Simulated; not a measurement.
# K4Al4F16C, BLYP: a self-consistent calculation at fixed positions

Program: an electronic-structure code (development build), plane waves with its own PAW datasets. The cell is a crystal's, with a point defect. It was generated, and needn't be a real material.

## Input

Lengths are in Å, energies in eV and positions fractional. Keys for the starting density, mixing and convergence are left out.

```yaml
crystal:
  lattice:
    - [5.204634, 0.149987, -6.292973]
    - [-0.006684, 5.246799, -0.128321]
    - [5.127604, -0.163355, 6.229882]
  atoms:
    - { symbol: K, position: [0.236403, 0.496186, 0.743966] }
    - { symbol: K, position: [0.749271, 0.498186, 0.242147] }
    - { symbol: K, position: [0.008383, 0.017847, 0.498886] }
    - { symbol: K, position: [0.507187, 0.007992, 0.00886] }
    - { symbol: Al, position: [0.996432, 0.003134, 0.003685] }
    - { symbol: Al, position: [0.49872, 0.997376, 0.503323] }
    - { symbol: Al, position: [0.252701, 0.49699, 0.242274] }
    - { symbol: Al, position: [0.744414, 0.499993, 0.738385] }
    - { symbol: F, position: [0.359805, 0.001608, 0.640593] }
    - { symbol: F, position: [0.853142, 0.016203, 0.140771] }
    - { symbol: F, position: [0.3753, 0.511467, 0.103074] }
    - { symbol: F, position: [0.886546, 0.503724, 0.60492] }
    - { symbol: F, position: [0.147889, 0.015517, 0.860329] }
    - { symbol: F, position: [0.637399, 0.983689, 0.358729] }
    - { symbol: F, position: [0.105905, 0.51261, 0.388725] }
    - { symbol: F, position: [0.611499, 0.512446, 0.892778] }
    - { symbol: F, position: [0.157272, 0.812712, 0.143859] }
    - { symbol: F, position: [0.652874, 0.809987, 0.665576] }
    - { symbol: F, position: [0.112101, 0.295791, 0.098773] }
    - { symbol: F, position: [0.601615, 0.284328, 0.602952] }
    - { symbol: F, position: [0.344639, 0.213494, 0.339931] }
    - { symbol: F, position: [0.844374, 0.218035, 0.850681] }
    - { symbol: F, position: [0.399149, 0.685721, 0.402085] }
    - { symbol: F, position: [0.907537, 0.692585, 0.909146] }
    - { symbol: C, position: [0.177448, 0.117336, 0.212932] }
kpoints:
  mp_grid: { grid: [3, 4, 3], shift: [0.0, 0.0, 0.0] }
magnetization:
  spin_polarized: false
scf:
  occupations: { method: fermi_dirac, width: 0.0303 }
  lower_state_search: "off"
hamiltonian:
  pseudopotentials: { kind: paw }
  xc: blyp
basis:
  ecutwfc: 420
```

## Result

- Free energy: -21582.6209 eV per cell, -863.3048 eV per atom (its zero depends on the PAW datasets)
- Energy extrapolated to zero smearing: -21582.6205 eV per cell
- Valence electrons: 164
- k-points at the start of the run: 19
- Spin: not polarised

Electrons near each atom are the smooth valence density's integral over a sphere (radii in Å: K 1.40, Al 1.40, F 0.96, C 1.06). The spheres may overlap, only waves up to 11 Å⁻¹ are summed, and the values aren't ionic charges.

| Atom | Electrons |
|---|---|
| K 1 | 7.79 |
| K 2 | 7.80 |
| K 3 | 7.82 |
| K 4 | 7.81 |
| Al 5 | 4.05 |
| Al 6 | 4.08 |
| Al 7 | 4.98 |
| Al 8 | 4.33 |
| F 9 | 6.77 |
| F 10 | 6.77 |
| F 11 | 6.81 |
| F 12 | 6.77 |
| F 13 | 6.74 |
| F 14 | 6.76 |
| F 15 | 6.75 |
| F 16 | 6.76 |
| F 17 | 6.85 |
| F 18 | 6.79 |
| F 19 | 7.01 |
| F 20 | 6.82 |
| F 21 | 6.86 |
| F 22 | 6.79 |
| F 23 | 6.79 |
| F 24 | 6.77 |
| C 25 | 4.52 |

Long-wave Fourier components of the smooth valence density, as the integral over the cell of the density times exp(-iG·r), in electrons:

| h k l | d, Å | Re | Im |
|---|---|---|---|
| 1 0 0 | 8.015 | 1.81 | -4.31 |
| 0 0 1 | 7.918 | 2.47 | -4.01 |
| 1 0 -1 | 6.255 | 23.2 | 0.77 |
| 0 1 0 | 5.242 | 2.15 | -3.75 |
| 1 0 1 | 5.166 | -4.23 | -1.67 |
| 1 1 0 | 4.447 | -2.85 | -4.15 |
| 0 1 -1 | 4.440 | 2.07 | 1.94 |
| 1 -1 0 | 4.329 | 1.51 | 0.36 |
| 0 1 1 | 4.305 | -0.99 | -2.78 |
| 1 1 -1 | 4.119 | 1.48 | -0.62 |
| 2 0 0 | 4.008 | -5.96 | -4.80 |
| 0 0 2 | 3.959 | -2.43 | -3.16 |
| 1 -1 -1 | 3.923 | 0.75 | 2.75 |
| 2 0 -1 | 3.884 | -2.70 | -2.97 |

This state isn't known to be the ground state.
